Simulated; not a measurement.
# Si4Ce2, PBE: a self-consistent calculation at fixed positions

Program: an electronic-structure code (development build), plane waves with its own PAW datasets. The cell is strained, with displaced atoms. It was generated, and needn't be a real material.

## Input

Lengths are in Å, energies in eV and positions fractional. Keys for the starting density, mixing and convergence are left out.

```yaml
crystal:
  lattice:
    - [-0.022482, 4.042171, -0.032476]
    - [4.048428, -0.022482, 0.043511]
    - [1.940524, 2.06392, -6.815747]
  atoms:
    - { symbol: Si, position: [0.367696, 0.380722, 0.177391] }
    - { symbol: Si, position: [0.195273, 0.651605, 0.676393] }
    - { symbol: Si, position: [0.351832, 0.838821, 0.33799] }
    - { symbol: Si, position: [0.540289, 0.591162, 0.823827] }
    - { symbol: Ce, position: [0.988234, 0.039714, 0.987392] }
    - { symbol: Ce, position: [0.701069, 0.195658, 0.528024] }
kpoints:
  mp_grid: { grid: [5, 5, 3], shift: [0.5, 0.5, 0.0] }
magnetization:
  spin_polarized: false
scf:
  occupations: { method: fermi_dirac }
  lower_state_search: "off"
hamiltonian:
  pseudopotentials: { kind: paw }
  xc: pbe
basis:
  ecutwfc: 420
```

## Result

- Free energy: -15696.7107 eV per cell, -2616.1185 eV per atom (its zero depends on the PAW datasets)
- Energy extrapolated to zero smearing: -15696.5749 eV per cell
- Valence electrons: 40
- k-points at the start of the run: 38
- Spin: not polarised

Electrons near each atom are the smooth valence density's integral over a sphere (radii in Å: Si 1.40, Ce 1.40). The spheres may overlap, only waves up to 11 Å⁻¹ are summed, and the values aren't ionic charges.

| Atom | Electrons |
|---|---|
| Si 1 | 3.67 |
| Si 2 | 4.07 |
| Si 3 | 3.73 |
| Si 4 | 4.00 |
| Ce 5 | 9.48 |
| Ce 6 | 9.53 |

Long-wave Fourier components of the smooth valence density, as its integral over the cell times exp(-iG·r), in electrons:

| h k l | d, Å | Re | Im |
|---|---|---|---|
| 0 0 1 | 6.819 | -0.15 | 2.66 |
| 0 1 0 | 3.903 | 5.55 | -4.98 |
| 1 0 1 | 3.892 | 5.04 | -3.38 |
| 1 0 0 | 3.858 | 0.88 | 2.46 |
| 0 1 1 | 3.858 | 1.85 | 1.62 |
| 0 0 2 | 3.410 | 7.24 | -0.90 |
| 0 1 -1 | 3.055 | 2.57 | 2.76 |
| 1 0 2 | 3.045 | 5.06 | 6.00 |
| 1 0 -1 | 2.997 | 6.79 | -3.88 |
| 0 1 2 | 2.992 | 4.46 | -4.88 |
| 1 -1 0 | 2.876 | -0.25 | 2.30 |
| 1 1 1 | 2.845 | 0.32 | -1.20 |
| 1 -1 1 | 2.675 | 7.79 | 0.63 |
| 1 1 0 | 2.629 | 7.23 | 1.57 |

This state isn't known to be the ground state.
